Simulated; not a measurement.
# Sb2Ni2O2C2, PBE: a self-consistent calculation at fixed positions

Program: an electronic-structure code (development build), plane waves with its own PAW datasets. The cell is a known structure type with other elements put in, then strained and with its atoms displaced. It was generated, and needn't be a real material.

## Input

Lengths are in Å, energies in eV and positions fractional. Keys for the starting density, mixing and convergence are left out.

```yaml
crystal:
  lattice:
    - [3.717062, -0.02149, -0.046954]
    - [-0.02149, 3.797469, -0.007814]
    - [-0.093998, -0.015642, 7.570927]
  atoms:
    - { symbol: Sb, position: [0.263638, 0.262067, 0.145453] }
    - { symbol: Sb, position: [0.74009, 0.753598, 0.852924] }
    - { symbol: Ni, position: [0.775876, 0.241641, 0.494836] }
    - { symbol: Ni, position: [0.262625, 0.757839, 0.514955] }
    - { symbol: O, position: [0.774985, 0.256849, 0.021352] }
    - { symbol: O, position: [0.256475, 0.741536, 0.000736] }
    - { symbol: C, position: [0.240277, 0.263507, 0.621493] }
    - { symbol: C, position: [0.763441, 0.759437, 0.376369] }
kpoints:
  mp_grid: { grid: [5, 5, 3], shift: [0.5, 0.5, 0.5] }
magnetization:
  spin_polarized: false
scf:
  occupations: { method: cold, width: 0.0217 }
hamiltonian:
  pseudopotentials: { kind: paw }
  xc: pbe
basis:
  ecutwfc: 420
```

## Result

- Free energy: -26277.8231 eV per cell, -3284.7279 eV per atom (its zero depends on the PAW datasets)
- Energy extrapolated to zero smearing: -26277.8231 eV per cell
- Valence electrons: 86
- k-points at the start of the run: 38
- Spin: not polarised

Electrons near each atom are the smooth valence density's integral over a sphere (radii in Å: Sb 1.40, Ni 1.38, O 0.95, C 1.06). The spheres may overlap, only waves up to 11 Å⁻¹ are summed, and the values aren't ionic charges.

| Atom | Electrons |
|---|---|
| Sb 1 | 13.15 |
| Sb 2 | 12.97 |
| Ni 3 | 17.95 |
| Ni 4 | 17.90 |
| O 5 | 5.77 |
| O 6 | 5.76 |
| C 7 | 3.51 |
| C 8 | 3.45 |

Long-wave Fourier components of the smooth valence density, as its integral over the cell times exp(-iG·r), in electrons:

| h k l | d, Å | Re | Im |
|---|---|---|---|
| 0 0 1 | 7.569 | -11.8 | 0.29 |
| 0 1 0 | 3.797 | 0.43 | 0.02 |
| 0 0 2 | 3.784 | 33.7 | -3.25 |
| 1 0 0 | 3.716 | 0.70 | -0.20 |
| 0 1 -1 | 3.400 | 11.9 | -0.50 |
| 0 1 1 | 3.388 | -16.2 | 0.61 |
| 1 0 -1 | 3.369 | 7.42 | 0.10 |
| 1 0 1 | 3.303 | -10.8 | -0.15 |
| 0 1 -2 | 2.686 | 18.2 | -1.24 |
| 1 0 -2 | 2.685 | 23.4 | -0.73 |
| 0 1 2 | 2.675 | -16.1 | 0.76 |
| 1 -1 0 | 2.671 | -13.6 | 4.83 |
| 1 1 0 | 2.641 | 13.7 | -2.50 |
| 1 0 2 | 2.619 | -19.1 | 0.10 |

This state isn't known to be the ground state.
